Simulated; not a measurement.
# Tm2S4Rb2, PBE: a self-consistent calculation at fixed positions

Program: an electronic-structure code (development build), plane waves with its own PAW datasets. The cell is a known structure type with other elements put in, at an estimated volume. It was generated, and needn't be a real material.

## Input

Lengths are in Å, energies in eV and positions fractional. Keys for the starting density, mixing and convergence are left out.

```yaml
crystal:
  lattice:
    - [2.0418845, 3.53664969, 0.0]
    - [6.12565351, -3.53664969, 0.0]
    - [0.0, -2.35776274, 7.70973155]
  atoms:
    - { symbol: Tm, position: [0.25, 0.25, 0.5] }
    - { symbol: Tm, position: [0.75, 0.75, 0.5] }
    - { symbol: S, position: [0.34665, 0.88445, 0.6933] }
    - { symbol: S, position: [0.84665, 0.38445, 0.6933] }
    - { symbol: S, position: [0.15335, 0.61555, 0.3067] }
    - { symbol: S, position: [0.65335, 0.11555, 0.3067] }
    - { symbol: Rb, position: [0.0, 0.0, 0.0] }
    - { symbol: Rb, position: [0.5, 0.5, 0.0] }
kpoints:
  mp_grid: { grid: [5, 3, 3], shift: [0.5, 0.0, 0.0] }
magnetization:
  spin_polarized: true
scf:
  occupations: { method: gaussian, width: 0.0686 }
hamiltonian:
  pseudopotentials: { kind: paw }
  xc: pbe
basis:
  ecutwfc: 420
```

## Result

- Free energy: -35979.3963 eV per cell, -4497.4245 eV per atom (its zero depends on the PAW datasets)
- Energy extrapolated to zero smearing: -35979.3888 eV per cell
- Valence electrons: 88
- k-points at the start of the run: 23 (the crystal's symmetry wasn't imposed)
- Spin: collinear
- Total spin moment of the cell: about 0.0 μB

Electrons near each atom are the smooth valence density's integral over a sphere (radii in Å: Tm 1.40, S 1.32, Rb 1.40). The spheres may overlap, only waves up to 11 Å⁻¹ are summed, and the values aren't ionic charges. The spin moments are the program's own, from other spheres that don't overlap.

| Atom | Electrons | Spin moment, μB |
|---|---|---|
| Tm 1 | 20.70 | -1.67 |
| Tm 2 | 20.70 | 1.67 |
| S 3 | 5.32 | 0.03 |
| S 4 | 5.32 | -0.03 |
| S 5 | 5.32 | 0.03 |
| S 6 | 5.32 | -0.03 |
| Rb 7 | 7.46 | 0.00 |
| Rb 8 | 7.46 | 0.00 |

Long-wave Fourier components of the smooth valence density, as its integral over the cell times exp(-iG·r), in electrons:

| h k l | d, Å | Re | Im |
|---|---|---|---|
| 0 0 1 | 7.710 | -34.7 | 0.00 |
| 0 0 2 | 3.855 | 34.6 | 0.00 |
| 1 -1 -1 | 3.496 | -22.3 | 0.00 |
| 0 2 0 | 3.496 | -22.3 | 0.00 |
| 1 1 0 | 3.496 | -22.2 | 0.00 |
| 1 -1 0 | 3.382 | 30.4 | 0.00 |
| 0 2 1 | 3.382 | 30.4 | 0.00 |
| 1 1 -1 | 3.382 | 30.4 | 0.00 |
| 0 2 -1 | 3.017 | 49.5 | 0.00 |
| 1 1 1 | 3.017 | 49.5 | 0.00 |
| 1 -1 -2 | 3.017 | 49.5 | 0.00 |
| 1 -1 1 | 2.810 | -17.2 | 0.00 |
| 0 2 2 | 2.810 | -17.2 | 0.00 |
| 1 1 -2 | 2.810 | -17.2 | 0.00 |

This state isn't known to be the ground state. An open f shell has many self-consistent states, and a run often ends in a higher one.
